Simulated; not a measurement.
# Pd2Cu2S10Rb2, a composed functional: a self-consistent calculation at fixed positions

Program: an electronic-structure code (development build), plane waves with its own PAW datasets. The cell is a known structure type with other elements put in, then strained and with its atoms displaced. It was generated, and needn't be a real material.

## Input

Lengths are in Å, energies in eV and positions fractional. Keys for the starting density, mixing and convergence are left out.

```yaml
crystal:
  lattice:
    - [6.119596, 0.118659, -0.051842]
    - [0.137901, 7.004502, 0.012973]
    - [-1.944766, -0.020609, 8.890891]
  atoms:
    - { symbol: Pd, position: [0.529518, 0.994714, 0.516355] }
    - { symbol: Pd, position: [0.522366, 0.498159, 0.507257] }
    - { symbol: Cu, position: [0.125583, 0.238567, 0.612424] }
    - { symbol: Cu, position: [0.890538, 0.7459, 0.38978] }
    - { symbol: S, position: [0.730494, 0.236232, 0.631364] }
    - { symbol: S, position: [0.283451, 0.731091, 0.361713] }
    - { symbol: S, position: [0.717497, 0.257121, 0.894403] }
    - { symbol: S, position: [0.300694, 0.725004, 0.099518] }
    - { symbol: S, position: [0.042448, 0.76772, 0.667946] }
    - { symbol: S, position: [0.928735, 0.252876, 0.326966] }
    - { symbol: S, position: [0.308446, 0.971034, 0.716114] }
    - { symbol: S, position: [0.693538, 0.471346, 0.290613] }
    - { symbol: S, position: [0.691868, 0.009346, 0.29414] }
    - { symbol: S, position: [0.314094, 0.521378, 0.708444] }
    - { symbol: Rb, position: [0.253633, 0.225765, 0.043404] }
    - { symbol: Rb, position: [0.770406, 0.747038, 0.95545] }
kpoints:
  mp_grid: { grid: [3, 3, 2], shift: [0.5, 0.0, 0.5] }
magnetization:
  spin_polarized: false
scf:
  occupations: { method: methfessel_paxton, width: 0.0515 }
  lower_state_search: "off"
hamiltonian:
  pseudopotentials: { kind: paw }
  xc:
    exchange: { pbe: { weight: 1.0, kappa: 1.147, mu: 0.2535 } }
    correlation: { pbe: { weight: 1.0, beta: 0.0804 } }
basis:
  ecutwfc: 420
```

## Result

- Free energy: -42958.9539 eV per cell, -2684.9346 eV per atom (its zero depends on the PAW datasets)
- Energy extrapolated to zero smearing: -42958.9539 eV per cell
- Valence electrons: 152
- k-points at the start of the run: 9
- Spin: not polarised

Electrons near each atom are the smooth valence density's integral over a sphere (radii in Å: Pd 1.40, Cu 1.40, S 1.32, Rb 1.40). The spheres may overlap, only waves up to 11 Å⁻¹ are summed, and the values aren't ionic charges.

| Atom | Electrons |
|---|---|
| Pd 1 | 17.31 |
| Pd 2 | 17.37 |
| Cu 3 | 18.49 |
| Cu 4 | 18.53 |
| S 5 | 5.38 |
| S 6 | 5.23 |
| S 7 | 5.10 |
| S 8 | 5.11 |
| S 9 | 5.27 |
| S 10 | 5.42 |
| S 11 | 5.36 |
| S 12 | 5.48 |
| S 13 | 5.33 |
| S 14 | 5.22 |
| Rb 15 | 7.48 |
| Rb 16 | 7.47 |

Long-wave Fourier components of the smooth valence density, as its integral over the cell times exp(-iG·r), in electrons:

| h k l | d, Å | Re | Im |
|---|---|---|---|
| 0 0 1 | 8.874 | -55.5 | 2.79 |
| 0 1 0 | 7.000 | 1.11 | 0.78 |
| 1 0 0 | 5.964 | -7.05 | 4.86 |
| 1 0 -1 | 5.553 | -9.86 | -2.95 |
| 0 1 1 | 5.507 | 20.2 | 2.77 |
| 0 1 -1 | 5.485 | -21.1 | -3.55 |
| 1 1 0 | 4.630 | -12.1 | 0.72 |
| 1 0 1 | 4.508 | 24.7 | -6.62 |
| 1 -1 0 | 4.455 | 14.9 | -1.42 |
| 0 0 2 | 4.437 | 27.5 | -3.95 |
| 1 1 -1 | 4.424 | -4.09 | -0.55 |
| 1 -1 -1 | 4.281 | 1.27 | -2.41 |
| 1 0 -2 | 4.012 | 13.5 | -0.95 |
| 1 1 1 | 3.846 | 13.7 | -1.99 |

This state isn't known to be the ground state.
